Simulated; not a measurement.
# C3PH7, PBE: a self-consistent calculation at fixed positions

Program: an electronic-structure code (development build), plane waves with its own PAW datasets. The system is an isolated atom, molecule or cluster in a periodic box.

## Input

Lengths are in Å, energies in eV and positions fractional. Keys for the starting density, mixing and convergence are left out.

```yaml
crystal:
  lattice:
    - [11.384708, 0.0, 0.0]
    - [0.0, 11.498436, 0.0]
    - [0.0, 0.0, 13.465338]
  atoms:
    - { symbol: C, position: [0.439340769, 0.485912995, 0.367185446], spin: 0.25 }
    - { symbol: C, position: [0.480319153, 0.536508268, 0.466962096], spin: 0.25 }
    - { symbol: C, position: [0.570998048, 0.45337376, 0.511085123], spin: 0.25 }
    - { symbol: P, position: [0.615777575, 0.47400284, 0.623668878], spin: 0.25 }
    - { symbol: H, position: [0.394686238, 0.549989667, 0.325792348], spin: 0.0 }
    - { symbol: H, position: [0.514898137, 0.456120679, 0.324556167], spin: 0.0 }
    - { symbol: H, position: [0.384222425, 0.412754253, 0.380524894], spin: 0.0 }
    - { symbol: H, position: [0.518683575, 0.617794087, 0.45371292], spin: 0.0 }
    - { symbol: H, position: [0.40633734, 0.542534482, 0.514058442], spin: 0.0 }
    - { symbol: H, position: [0.603372976, 0.382205913, 0.472322111], spin: 0.0 }
    - { symbol: H, position: [0.574772938, 0.569989489, 0.675443833], spin: 0.0 }
kpoints:
  mp_grid: { grid: [1, 1, 1], shift: [0.0, 0.0, 0.0] }
magnetization:
  spin_polarized: true
scf:
  occupations: { method: fermi_dirac }
hamiltonian:
  pseudopotentials: { kind: paw }
  xc: pbe
basis:
  ecutwfc: 420
total_charge: -1
```

## Result

- Free energy: -1620.3499 eV per cell, -147.3045 eV per atom (its zero depends on the PAW datasets)
- Energy extrapolated to zero smearing: -1620.2555 eV per cell
- Valence electrons: 25
- k-points at the start of the run: 1
- Spin: collinear
- Total spin moment of the cell: about 0.4 μB

Electrons near each atom are the smooth valence density's integral over a sphere (radii in Å: C 1.06, P 1.39, H 0.66). The spheres may overlap, only waves up to 11 Å⁻¹ are summed, and the values aren't ionic charges. The spin moments are the program's own, from other spheres that don't overlap.

| Atom | Electrons | Spin moment, μB |
|---|---|---|
| C 1 | 4.70 | 0.00 |
| C 2 | 4.72 | 0.00 |
| C 3 | 4.50 | 0.04 |
| P 4 | 5.27 | 0.01 |
| H 5 | 0.93 | 0.00 |
| H 6 | 0.88 | 0.00 |
| H 7 | 0.91 | 0.00 |
| H 8 | 0.94 | 0.00 |
| H 9 | 0.93 | 0.00 |
| H 10 | 0.93 | 0.00 |
| H 11 | 0.77 | 0.00 |

Long-wave Fourier components of the smooth valence density, as its integral over the cell times exp(-iG·r), in electrons:

| h k l | d, Å | Re | Im |
|---|---|---|---|
| 0 0 1 | 13.465 | -18.8 | -1.85 |
| 0 1 0 | 11.498 | -22.1 | -1.22 |
| 1 0 0 | 11.385 | -20.4 | 2.49 |
| 0 1 1 | 8.744 | 17.1 | 2.62 |
| 0 1 -1 | 8.744 | 17.1 | -0.72 |
| 1 0 1 | 8.694 | 11.3 | 0.13 |
| 1 0 -1 | 8.694 | 20.5 | -4.37 |
| 1 1 0 | 8.090 | 19.7 | -1.39 |
| 1 -1 0 | 8.090 | 17.4 | -2.88 |
| 1 1 1 | 6.935 | -11.2 | -0.56 |
| 1 1 -1 | 6.935 | -19.7 | 3.07 |
| 1 -1 1 | 6.935 | -9.29 | -0.17 |
| 1 -1 -1 | 6.935 | -17.5 | 4.82 |
| 0 0 2 | 6.733 | 7.45 | 2.51 |

This state isn't known to be the ground state.
